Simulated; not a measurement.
# Rh, PBE with spin-orbit coupling: a self-consistent calculation at fixed positions

Program: an electronic-structure code (development build), plane waves with its own PAW datasets. The cell is a known structure type with other elements put in, at an estimated volume. It was generated, and needn't be a real material.

## Input

Lengths are in Å, energies in eV and positions fractional. Keys for the starting density, mixing and convergence are left out.

```yaml
crystal:
  lattice:
    - [0.0, 1.906806, 1.906806]
    - [1.906806, 0.0, 1.906806]
    - [1.906806, 1.906806, 0.0]
  atoms:
    - { symbol: Rh, position: [0.0, 0.0, 0.0] }
kpoints:
  mp_grid: { grid: [8, 8, 8], shift: [0.0, 0.0, 0.0] }
magnetization:
  noncollinear: true
  spin_orbit: true
scf:
  occupations: { method: methfessel_paxton, width: 0.0363 }
hamiltonian:
  pseudopotentials: { kind: paw_fr }
  xc: pbe
basis:
  ecutwfc: 420
```

## Result

- Free energy: -6404.6664 eV per cell, -6404.6664 eV per atom (its zero depends on the PAW datasets)
- Energy extrapolated to zero smearing: -6404.6663 eV per cell
- Valence electrons: 17
- k-points at the start of the run: 29
- Spin: spinor wavefunctions, with every site's spin moment under 0.01 μB

Electrons near each atom are the smooth valence density's integral over a sphere (radii in Å: Rh 1.40). The spheres may overlap, only waves up to 11 Å⁻¹ are summed, and the values aren't ionic charges.

| Atom | Electrons |
|---|---|
| Rh 1 | 16.42 |

Long-wave Fourier components of the smooth valence density, as its integral over the cell times exp(-iG·r), in electrons:

| h k l | d, Å | Re | Im |
|---|---|---|---|
| 0 0 1 | 2.202 | 7.61 | 0.00 |
| 0 1 0 | 2.202 | 7.61 | 0.00 |
| 1 0 0 | 2.202 | 7.61 | 0.00 |
| 1 1 1 | 2.202 | 7.61 | 0.00 |
| 0 1 1 | 1.907 | 6.16 | 0.00 |
| 1 0 1 | 1.907 | 6.16 | 0.00 |
| 1 1 0 | 1.907 | 6.16 | 0.00 |
| 0 1 -1 | 1.348 | 2.83 | 0.00 |
| 1 0 -1 | 1.348 | 2.83 | 0.00 |
| 1 1 2 | 1.348 | 2.83 | 0.00 |
| 1 -1 0 | 1.348 | 2.83 | 0.00 |
| 1 2 1 | 1.348 | 2.83 | 0.00 |
| 2 1 1 | 1.348 | 2.83 | 0.00 |
| 0 1 2 | 1.150 | 1.59 | 0.00 |

This state isn't known to be the ground state.
